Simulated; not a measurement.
# Hg6Tl2CeC2, a composed functional: a self-consistent calculation at fixed positions

Program: an electronic-structure code (development build), plane waves with its own PAW datasets. The cell is a stack of two films. It was generated, and needn't be a real material.

## Input

Lengths are in Å, energies in eV and positions fractional. Keys for the starting density, mixing and convergence are left out.

```yaml
crystal:
  lattice:
    - [4.644153, 0.009496, -0.045454]
    - [0.358539, -4.503805, 0.011861]
    - [-0.134263, -0.045978, 13.527231]
  atoms:
    - { symbol: Hg, position: [0.896562, 0.705255, 0.288925] }
    - { symbol: Hg, position: [0.915014, 0.731627, 0.679567] }
    - { symbol: Hg, position: [0.365251, 0.217811, 0.294805] }
    - { symbol: Hg, position: [0.392076, 0.219557, 0.676733] }
    - { symbol: Hg, position: [0.901003, 0.217887, 0.091285] }
    - { symbol: Hg, position: [0.908715, 0.213167, 0.488086] }
    - { symbol: Tl, position: [0.406538, 0.74984, 0.095129] }
    - { symbol: Tl, position: [0.376858, 0.715986, 0.478132] }
    - { symbol: Ce, position: [0.866843, 0.700321, 0.884197] }
    - { symbol: C, position: [0.480102, 0.315794, 0.880452] }
    - { symbol: C, position: [0.227754, 0.099277, 0.874508] }
kpoints:
  mp_grid: { grid: [4, 4, 2], shift: [0.5, 0.5, 0.0] }
magnetization:
  spin_polarized: false
scf:
  occupations: { method: fermi_dirac }
  lower_state_search: "off"
hamiltonian:
  pseudopotentials: { kind: paw }
  xc: { exchange: { pbe: 0.87, slater: 0.13 }, correlation: pbe }
basis:
  ecutwfc: 420
```

## Result

- Free energy: -112404.8000 eV per cell, -10218.6182 eV per atom (its zero depends on the PAW datasets)
- Energy extrapolated to zero smearing: -112404.6301 eV per cell
- Valence electrons: 166
- k-points at the start of the run: 16
- Spin: not polarised

Electrons near each atom are the smooth valence density's integral over a sphere (radii in Å: Hg 1.40, Tl 1.40, Ce 1.40, C 1.06). The spheres may overlap, only waves up to 11 Å⁻¹ are summed, and the values aren't ionic charges.

| Atom | Electrons |
|---|---|
| Hg 1 | 18.50 |
| Hg 2 | 18.58 |
| Hg 3 | 18.50 |
| Hg 4 | 18.48 |
| Hg 5 | 18.51 |
| Hg 6 | 18.51 |
| Tl 7 | 11.20 |
| Tl 8 | 11.20 |
| Ce 9 | 9.26 |
| C 10 | 3.52 |
| C 11 | 3.53 |

Long-wave Fourier components of the smooth valence density, as its integral over the cell times exp(-iG·r), in electrons:

| h k l | d, Å | Re | Im |
|---|---|---|---|
| 0 0 1 | 13.525 | -18.2 | -10.4 |
| 0 0 2 | 6.763 | -12.0 | -14.6 |
| 1 0 0 | 4.630 | 17.6 | 3.96 |
| 0 0 3 | 4.508 | 16.6 | -6.02 |
| 0 1 0 | 4.505 | 3.83 | -10.3 |
| 1 0 -1 | 4.407 | -1.22 | 7.01 |
| 1 0 1 | 4.353 | -0.81 | 2.76 |
| 0 1 1 | 4.282 | -4.92 | 3.56 |
| 0 1 -1 | 4.265 | 4.57 | 3.54 |
| 1 0 -2 | 3.857 | 3.29 | 9.43 |
| 1 0 2 | 3.785 | 8.20 | 4.11 |
| 0 1 2 | 3.761 | -3.21 | -13.9 |
| 0 1 -2 | 3.737 | 9.12 | -4.67 |
| 0 0 4 | 3.381 | 1.59 | -2.98 |

This state isn't known to be the ground state.
